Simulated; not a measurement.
# Sr2F12Cr2, PBE: a self-consistent calculation at fixed positions

Program: an electronic-structure code (development build), plane waves with its own PAW datasets. The cell is a slab in vacuum. It was generated, and needn't be a real material.

## Input

Lengths are in Å, energies in eV and positions fractional. Keys for the starting density, mixing and convergence are left out.

```yaml
crystal:
  lattice:
    - [4.743485, 0.0, 0.0]
    - [-0.689658, 4.696084, 0.0]
    - [0.0, 0.0, 20.318404]
  atoms:
    - { symbol: Sr, position: [0.487941, 0.48164, 0.028838] }
    - { symbol: Sr, position: [0.291413, 0.284323, 0.26764] }
    - { symbol: F, position: [0.12316, 0.707535, 0.20007] }
    - { symbol: F, position: [0.950155, 0.564356, 0.427901] }
    - { symbol: F, position: [0.190844, 0.186719, 0.107364] }
    - { symbol: F, position: [0.973692, 0.051016, 0.338748] }
    - { symbol: F, position: [0.776141, 0.12101, 0.205766] }
    - { symbol: F, position: [0.584795, 0.929207, 0.4324] }
    - { symbol: F, position: [0.668543, 0.092895, 0.083815] }
    - { symbol: F, position: [0.498383, 0.90928, 0.304673] }
    - { symbol: F, position: [0.042004, 0.679829, 0.078818] }
    - { symbol: F, position: [0.851065, 0.533672, 0.303649] }
    - { symbol: F, position: [0.621417, 0.630242, 0.163609] }
    - { symbol: F, position: [0.466916, 0.454307, 0.386458] }
    - { symbol: Cr, position: [0.920534, 0.911868, 0.127238] }
    - { symbol: Cr, position: [0.704264, 0.707025, 0.365453] }
kpoints:
  mp_grid: { grid: [4, 4, 1], shift: [0.0, 0.5, 0.0] }
magnetization:
  spin_polarized: false
scf:
  occupations: { method: fermi_dirac }
  lower_state_search: "off"
hamiltonian:
  pseudopotentials: { kind: paw }
  xc: pbe
basis:
  ecutwfc: 420
```

## Result

- Free energy: -23549.8428 eV per cell, -1471.8652 eV per atom (its zero depends on the PAW datasets)
- Energy extrapolated to zero smearing: -23549.5190 eV per cell
- Valence electrons: 132
- k-points at the start of the run: 8
- Spin: not polarised

Electrons near each atom are the smooth valence density's integral over a sphere (radii in Å: Sr 1.40, F 0.96, Cr 1.40). The spheres may overlap, only waves up to 11 Å⁻¹ are summed, and the values aren't ionic charges.

| Atom | Electrons |
|---|---|
| Sr 1 | 7.93 |
| Sr 2 | 8.03 |
| F 3 | 6.64 |
| F 4 | 6.58 |
| F 5 | 6.77 |
| F 6 | 6.70 |
| F 7 | 6.65 |
| F 8 | 6.60 |
| F 9 | 6.74 |
| F 10 | 6.71 |
| F 11 | 6.83 |
| F 12 | 6.74 |
| F 13 | 6.65 |
| F 14 | 6.81 |
| Cr 15 | 15.43 |
| Cr 16 | 15.92 |

Long-wave Fourier components of the smooth valence density, as its integral over the cell times exp(-iG·r), in electrons:

| h k l | d, Å | Re | Im |
|---|---|---|---|
| 0 0 1 | 20.318 | 7.76 | -91.8 |
| 0 0 2 | 10.159 | -12.4 | -1.54 |
| 0 0 3 | 6.773 | 8.95 | -35.7 |
| 0 0 4 | 5.080 | -31.4 | -9.95 |
| 0 1 0 | 4.696 | 1.41 | 18.4 |
| 1 0 0 | 4.693 | 2.87 | 23.4 |
| 0 1 1 | 4.575 | 18.9 | -10.7 |
| 0 1 -1 | 4.575 | -5.87 | -2.08 |
| 1 0 1 | 4.573 | 24.4 | -12.9 |
| 1 0 -1 | 4.573 | -8.02 | -2.38 |
| 0 1 2 | 4.263 | -11.4 | -12.7 |
| 0 1 -2 | 4.263 | -0.46 | 14.6 |
| 1 0 2 | 4.261 | -14.0 | -16.1 |
| 1 0 -2 | 4.261 | 2.47 | 15.6 |

This state isn't known to be the ground state.
